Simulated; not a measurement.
# EuAs, a composed functional: a self-consistent calculation at fixed positions

Program: an electronic-structure code (development build), plane waves with its own PAW datasets. The cell is a known structure type with other elements put in, at an estimated volume. It was generated, and needn't be a real material.

## Input

Lengths are in Å, energies in eV and positions fractional. Keys for the starting density, mixing and convergence are left out.

```yaml
crystal:
  lattice:
    - [0.0, 3.032981, 3.032981]
    - [3.032981, 0.0, 3.032981]
    - [3.032981, 3.032981, 0.0]
  atoms:
    - { symbol: Eu, position: [0.0, 0.0, 0.0] }
    - { symbol: As, position: [0.5, 0.5, 0.5] }
kpoints:
  mp_grid: { grid: [3, 3, 3], shift: [0, 0, 0] }
magnetization:
  spin_polarized: false
scf:
  occupations: { method: gaussian, width: 0.26 }
hamiltonian:
  pseudopotentials: { kind: paw }
  xc:
    exchange: pbe
    correlation: pbe
    exx: { coeff: 0.298, omega: 0.307 }
basis:
  ecutwfc: 420
```

## Result

The hybrid ran on the mesh above. Its free energy and density were then corrected to a 5×5×5 mesh, by adding the change that a PBE run showed between the two meshes.

- Free energy: -13621.6319 eV per cell, -6810.8159 eV per atom (its zero depends on the PAW datasets)
- Valence electrons: 32
- Spin: not polarised

Electrons near each atom are the smooth valence density's integral over a sphere (radii in Å: Eu 1.40, As 1.40). The spheres may overlap, only waves up to 11 Å⁻¹ are summed, and the values aren't ionic charges.

| Atom | Electrons |
|---|---|
| Eu 1 | 14.47 |
| As 2 | 14.19 |

Long-wave Fourier components of the smooth valence density, as the integral over the cell of the density times exp(-iG·r), in electrons:

| h k l | d, Å | Re | Im |
|---|---|---|---|
| 0 0 1 | 3.502 | -0.45 | 0.00 |
| 0 1 0 | 3.502 | -0.45 | 0.00 |
| 1 0 0 | 3.502 | -0.45 | 0.00 |
| 1 1 1 | 3.502 | -0.45 | 0.00 |
| 0 1 1 | 3.033 | 19.7 | 0.00 |
| 1 0 1 | 3.033 | 19.7 | 0.00 |
| 1 1 0 | 3.033 | 19.7 | 0.00 |
| 0 1 -1 | 2.145 | 14.1 | 0.00 |
| 1 0 -1 | 2.145 | 14.1 | 0.00 |
| 1 1 2 | 2.145 | 14.1 | 0.00 |
| 1 2 1 | 2.145 | 14.1 | 0.00 |
| 1 -1 0 | 2.145 | 14.1 | 0.00 |
| 2 1 1 | 2.145 | 14.1 | 0.00 |
| 0 1 2 | 1.829 | -1.40 | 0.00 |

A later search on this cell and these settings reached a lower state, so the state above isn't the ground state. Spin polarisation was switched off, and a magnetic state may lie much lower.
